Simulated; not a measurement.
# CaSe6, a composed functional: a self-consistent calculation at fixed positions

Program: an electronic-structure code (development build), plane waves with its own PAW datasets. The cell is a crystal's, with a point defect. It was generated, and needn't be a real material.

## Input

Lengths are in Å, energies in eV and positions fractional. Keys for the starting density, mixing and convergence are left out.

```yaml
crystal:
  lattice:
    - [6.103701, 0.011481, -0.016841]
    - [1.513027, 5.871416, 0.044541]
    - [1.024312, 1.927477, 5.702418]
  atoms:
    - { symbol: Ca, position: [0.331119, 0.392206, 0.269298] }
    - { symbol: Se, position: [0.995182, 0.244466, 0.007158] }
    - { symbol: Se, position: [0.996341, 0.804615, 0.982965] }
    - { symbol: Se, position: [0.168758, 0.773765, 0.593655] }
    - { symbol: Se, position: [0.861859, 0.206428, 0.400891] }
    - { symbol: Se, position: [0.485273, 0.182866, 0.856784] }
    - { symbol: Se, position: [0.604002, 0.743194, 0.111743] }
kpoints:
  mp_grid: { grid: [2, 2, 2], shift: [0, 0, 0] }
magnetization:
  spin_polarized: false
scf:
  occupations: { method: cold, width: 0.245 }
hamiltonian:
  pseudopotentials: { kind: paw }
  xc: { exchange: pbesol, correlation: pbesol, exx: { coeff: 0.125 } }
total_charge: 1
basis:
  ecutwfc: 420
```

## Result

The hybrid ran on the mesh above. Its free energy and density were then corrected to a 3×3×3 mesh, by adding the change that a PBEsol run showed between the two meshes.

- Free energy: -34392.3167 eV per cell, -4913.1881 eV per atom (its zero depends on the PAW datasets)
- Valence electrons: 105
- k-points at the start of the run: 8
- Spin: not polarised

Electrons near each atom are the smooth valence density's integral over a sphere (radii in Å: Ca 1.40, Se 1.40). The spheres may overlap, only waves up to 11 Å⁻¹ are summed, and the values aren't ionic charges.

| Atom | Electrons |
|---|---|
| Ca 1 | 8.27 |
| Se 2 | 14.73 |
| Se 3 | 14.79 |
| Se 4 | 14.70 |
| Se 5 | 14.79 |
| Se 6 | 14.68 |
| Se 7 | 14.83 |

Long-wave Fourier components of the smooth valence density, as its integral over the cell times exp(-iG·r), in electrons:

| h k l | d, Å | Re | Im |
|---|---|---|---|
| 1 0 0 | 5.887 | 15.0 | -0.48 |
| 0 0 1 | 5.689 | 23.4 | -5.43 |
| 0 1 0 | 5.545 | 9.99 | -4.10 |
| 0 1 1 | 4.842 | 0.66 | 11.6 |
| 1 1 0 | 4.537 | 13.9 | 6.25 |
| 1 1 1 | 4.317 | -40.5 | -0.79 |
| 1 0 1 | 4.276 | 10.0 | 7.28 |
| 1 0 -1 | 3.928 | -13.5 | 8.41 |
| 1 -1 0 | 3.672 | -2.20 | 3.65 |
| 0 1 -1 | 3.446 | 5.99 | -7.01 |
| 1 -1 -1 | 3.345 | -8.08 | 12.7 |
| 1 1 -1 | 3.081 | -6.29 | -2.56 |
| 0 1 2 | 2.954 | 45.7 | 12.9 |
| 2 0 0 | 2.943 | 24.4 | -1.25 |

This state isn't known to be the ground state.
